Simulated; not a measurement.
# TbGe2Rh2, a composed functional: a self-consistent calculation at fixed positions

Program: an electronic-structure code (development build), plane waves with its own PAW datasets. The cell is a known structure type with other elements put in, at an estimated volume. It was generated, and needn't be a real material.

## Input

Lengths are in Å, energies in eV and positions fractional. Keys for the starting density, mixing and convergence are left out.

```yaml
crystal:
  lattice:
    - [0.0, 4.16287722, 0.0]
    - [4.16287722, 0.0, 0.0]
    - [2.08143861, 2.08143861, -5.17797744]
  atoms:
    - { symbol: Tb, position: [0.0, 0.0, 0.0] }
    - { symbol: Ge, position: [0.378, 0.378, 0.244] }
    - { symbol: Ge, position: [0.622, 0.622, 0.756] }
    - { symbol: Rh, position: [0.75, 0.25, 0.5] }
    - { symbol: Rh, position: [0.25, 0.75, 0.5] }
kpoints:
  mp_grid: { grid: [5, 5, 4], shift: [0.0, 0.0, 0.5] }
magnetization:
  spin_polarized: false
scf:
  occupations: { method: fermi_dirac, width: 0.0242 }
  lower_state_search: standard
hamiltonian:
  pseudopotentials: { kind: paw }
  xc: { exchange: r2scan, correlation: pbesol }
basis:
  ecutwfc: 500
```

## Result

- Free energy: -31430.3214 eV per cell, -6286.0643 eV per atom (its zero depends on the PAW datasets)
- Energy extrapolated to zero smearing: -31430.3176 eV per cell
- Valence electrons: 81
- k-points at the start of the run: 50 (the crystal's symmetry wasn't imposed)
- Spin: not polarised

Electrons near each atom are the smooth valence density's integral over a sphere (radii in Å: Tb 1.40, Ge 1.40, Rh 1.40). The spheres may overlap, only waves up to 11 Å⁻¹ are summed, and the values aren't ionic charges.

| Atom | Electrons |
|---|---|
| Tb 1 | 16.76 |
| Ge 2 | 13.43 |
| Ge 3 | 13.43 |
| Rh 4 | 16.49 |
| Rh 5 | 16.49 |

Long-wave Fourier components of the smooth valence density, as its integral over the cell times exp(-iG·r), in electrons:

| h k l | d, Å | Re | Im |
|---|---|---|---|
| 0 0 1 | 5.178 | -12.5 | 0.00 |
| 0 1 0 | 3.862 | -2.19 | 0.00 |
| 0 1 1 | 3.862 | -2.19 | 0.00 |
| 1 0 0 | 3.862 | -2.20 | 0.00 |
| 1 0 1 | 3.862 | -2.20 | 0.00 |
| 1 1 1 | 2.944 | 9.34 | 0.00 |
| 1 -1 0 | 2.944 | 9.34 | 0.00 |
| 0 1 2 | 2.657 | 22.4 | 0.00 |
| 0 1 -1 | 2.657 | 22.4 | 0.00 |
| 1 0 2 | 2.657 | 22.4 | 0.00 |
| 1 0 -1 | 2.657 | 22.4 | 0.00 |
| 0 0 2 | 2.589 | 11.0 | 0.00 |
| 1 1 0 | 2.559 | 29.2 | 0.00 |
| 1 1 2 | 2.559 | 29.2 | 0.00 |

This state isn't known to be the ground state.
